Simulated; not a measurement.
# PtGeHf, a composed functional: a self-consistent calculation at fixed positions

Program: an electronic-structure code (development build), plane waves with its own PAW datasets. The cell is a known structure type with other elements put in, at an estimated volume. It was generated, and needn't be a real material.

## Input

Lengths are in Å, energies in eV and positions fractional. Keys for the starting density, mixing and convergence are left out.

```yaml
crystal:
  lattice:
    - [0.0, 3.013051, 3.013051]
    - [3.013051, 0.0, 3.013051]
    - [3.013051, 3.013051, 0.0]
  atoms:
    - { symbol: Pt, position: [0.5, 0.5, 0.5] }
    - { symbol: Ge, position: [0.0, 0.0, 0.0] }
    - { symbol: Hf, position: [0.25, 0.25, 0.25] }
kpoints:
  mp_grid: { grid: [5, 5, 5], shift: [0.0, 0.0, 0.0] }
magnetization:
  spin_polarized: false
scf:
  occupations: { method: gaussian, width: 0.012 }
  lower_state_search: "off"
hamiltonian:
  pseudopotentials: { kind: paw }
  xc: { exchange: r2scan, correlation: pbesol }
basis:
  ecutwfc: 500
```

## Result

- Free energy: -32604.4981 eV per cell, -10868.1660 eV per atom (its zero depends on the PAW datasets)
- Energy extrapolated to zero smearing: -32604.4976 eV per cell
- Valence electrons: 58
- k-points at the start of the run: 10
- Spin: not polarised

Electrons near each atom are the smooth valence density's integral over a sphere (radii in Å: Pt 1.40, Ge 1.40, Hf 1.40). The spheres may overlap, only waves up to 11 Å⁻¹ are summed, and the values aren't ionic charges.

| Atom | Electrons |
|---|---|
| Pt 1 | 17.24 |
| Ge 2 | 13.29 |
| Hf 3 | 24.48 |

Long-wave Fourier components of the smooth valence density, as the integral over the cell of the density times exp(-iG·r), in electrons:

| h k l | d, Å | Re | Im |
|---|---|---|---|
| 0 0 1 | 3.479 | -1.81 | -19.0 |
| 0 1 0 | 3.479 | -1.81 | -19.0 |
| 1 0 0 | 3.479 | -1.81 | -19.0 |
| 1 1 1 | 3.479 | -1.81 | 19.0 |
| 0 1 1 | 3.013 | 3.19 | 0.00 |
| 1 0 1 | 3.013 | 3.19 | 0.00 |
| 1 1 0 | 3.013 | 3.19 | 0.00 |
| 1 2 1 | 2.131 | 27.8 | 0.00 |
| 2 1 1 | 2.131 | 27.8 | 0.00 |
| 0 1 -1 | 2.131 | 27.8 | 0.00 |
| 1 0 -1 | 2.131 | 27.8 | 0.00 |
| 1 1 2 | 2.131 | 27.8 | 0.00 |
| 1 -1 0 | 2.131 | 27.8 | 0.00 |
| 0 1 2 | 1.817 | 1.41 | 10.7 |

This state isn't known to be the ground state.
